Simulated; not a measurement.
# GdRu4, r2SCAN: a self-consistent calculation at fixed positions

Program: an electronic-structure code (development build), plane waves with its own PAW datasets. The cell is a crystal's, with a point defect. It was generated, and needn't be a real material.

## Input

Lengths are in Å, energies in eV and positions fractional. Keys for the starting density, mixing and convergence are left out.

```yaml
crystal:
  lattice:
    - [-0.09609, 3.754647, 3.895053]
    - [3.682057, 0.052459, 3.746503]
    - [3.730905, 3.654946, 0.003611]
  atoms:
    - { symbol: Gd, position: [0.24736, 0.244186, 0.246755] }
    - { symbol: Ru, position: [0.627487, 0.632861, 0.618479] }
    - { symbol: Ru, position: [0.13338, 0.618192, 0.622188] }
    - { symbol: Ru, position: [0.617618, 0.627268, 0.122641] }
    - { symbol: Ru, position: [0.618664, 0.129115, 0.64351] }
kpoints:
  mp_grid: { grid: [4, 4, 4], shift: [0.0, 0.5, 0.0] }
magnetization:
  spin_polarized: false
scf:
  occupations: { method: fermi_dirac }
  lower_state_search: standard
hamiltonian:
  pseudopotentials: { kind: paw }
  xc: r2scan
basis:
  ecutwfc: 500
```

## Result

- Free energy: -32897.5719 eV per cell, -6579.5144 eV per atom (its zero depends on the PAW datasets)
- Energy extrapolated to zero smearing: -32897.3728 eV per cell
- Valence electrons: 82
- k-points at the start of the run: 32
- Spin: not polarised

Electrons near each atom are the smooth valence density's integral over a sphere (radii in Å: Gd 1.40, Ru 1.40). The spheres may overlap, only waves up to 11 Å⁻¹ are summed, and the values aren't ionic charges.

| Atom | Electrons |
|---|---|
| Gd 1 | 15.84 |
| Ru 2 | 15.14 |
| Ru 3 | 15.10 |
| Ru 4 | 15.15 |
| Ru 5 | 15.18 |

Long-wave Fourier components of the smooth valence density, as its integral over the cell times exp(-iG·r), in electrons:

| h k l | d, Å | Re | Im |
|---|---|---|---|
| 1 0 0 | 4.460 | -18.5 | 2.98 |
| 1 1 1 | 4.314 | -18.5 | -3.81 |
| 0 0 1 | 4.305 | -16.4 | 4.61 |
| 0 1 0 | 4.234 | -16.7 | 3.96 |
| 1 1 0 | 3.814 | -12.8 | -0.61 |
| 0 1 1 | 3.752 | -10.0 | -0.82 |
| 1 0 1 | 3.676 | -13.0 | -0.42 |
| 1 0 -1 | 2.727 | 9.47 | 1.21 |
| 2 1 1 | 2.702 | 9.42 | 1.89 |
| 1 -1 0 | 2.641 | 9.29 | 0.88 |
| 1 2 1 | 2.626 | 9.29 | 3.38 |
| 1 1 2 | 2.611 | 8.91 | -1.37 |
| 0 1 -1 | 2.595 | 9.13 | -0.86 |
| 2 1 0 | 2.343 | 10.4 | 17.8 |

This state isn't known to be the ground state.
